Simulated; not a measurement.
# Sr2MoMgO6, r2SCAN: a self-consistent calculation at fixed positions

Program: an electronic-structure code (development build), plane waves with its own PAW datasets. The cell is a slab in vacuum. It was generated, and needn't be a real material.

## Input

Lengths are in Å, energies in eV and positions fractional. Keys for the starting density, mixing and convergence are left out.

```yaml
crystal:
  lattice:
    - [5.576931, 0.0, 0.0]
    - [0.149004, -5.659096, 0.0]
    - [0.0, 0.0, 19.29103576]
  atoms:
    - { symbol: Sr, position: [0.128011, 0.644261, 0.55553074] }
    - { symbol: Sr, position: [0.623077, 0.128502, 0.55579306] }
    - { symbol: Mo, position: [0.11302, 0.156746, 0.45080808] }
    - { symbol: Mg, position: [0.619879, 0.657837, 0.44462012] }
    - { symbol: O, position: [0.610296, 0.64775, 0.55938084] }
    - { symbol: O, position: [0.14227, 0.12031, 0.54779486] }
    - { symbol: O, position: [0.422693, 0.341397, 0.44814102] }
    - { symbol: O, position: [0.836327, 0.926784, 0.44606995] }
    - { symbol: O, position: [0.901349, 0.384224, 0.44061916] }
    - { symbol: O, position: [0.354295, 0.870932, 0.4503362] }
kpoints:
  mp_grid: { grid: [3, 3, 1], shift: [0.5, 0.5, 0.0] }
magnetization:
  spin_polarized: false
scf:
  occupations: { method: fermi_dirac, width: 0.0122 }
  lower_state_search: "off"
hamiltonian:
  pseudopotentials: { kind: paw }
  xc: r2scan
efield:
  axis: 3
  dipole_correction: true
basis:
  ecutwfc: 500
```

## Result

- Free energy: -17421.8328 eV per cell, -1742.1833 eV per atom (its zero depends on the PAW datasets)
- Energy extrapolated to zero smearing: -17421.8328 eV per cell
- Valence electrons: 80
- k-points at the start of the run: 5
- Spin: not polarised

Electrons near each atom are the smooth valence density's integral over a sphere (radii in Å: Sr 1.40, Mo 1.40, Mg 1.40, O 0.95). The spheres may overlap, only waves up to 11 Å⁻¹ are summed, and the values aren't ionic charges.

| Atom | Electrons |
|---|---|
| Sr 1 | 7.94 |
| Sr 2 | 7.97 |
| Mo 3 | 13.36 |
| Mg 4 | 9.60 |
| O 5 | 5.54 |
| O 6 | 5.70 |
| O 7 | 5.61 |
| O 8 | 5.65 |
| O 9 | 5.78 |
| O 10 | 5.67 |

Long-wave Fourier components of the smooth valence density, as the integral over the cell of the density times exp(-iG·r), in electrons:

| h k l | d, Å | Re | Im |
|---|---|---|---|
| 0 0 1 | 19.291 | -74.6 | -4.96 |
| 0 0 2 | 9.646 | 59.5 | 9.45 |
| 0 0 3 | 6.430 | -38.2 | -13.0 |
| 0 1 0 | 5.659 | 4.42 | -2.54 |
| 1 0 0 | 5.575 | -0.12 | -1.21 |
| 0 1 1 | 5.430 | -6.19 | 1.93 |
| 0 1 -1 | 5.430 | -2.49 | 3.07 |
| 1 0 1 | 5.356 | 0.35 | 0.35 |
| 1 0 -1 | 5.356 | -0.27 | 2.43 |
| 0 1 2 | 4.881 | 7.31 | -1.39 |
| 0 1 -2 | 4.881 | 0.87 | -3.37 |
| 1 0 2 | 4.827 | -0.46 | -0.13 |
| 1 0 -2 | 4.827 | 0.82 | -3.56 |
| 0 0 4 | 4.823 | 14.7 | 15.0 |

This state isn't known to be the ground state.
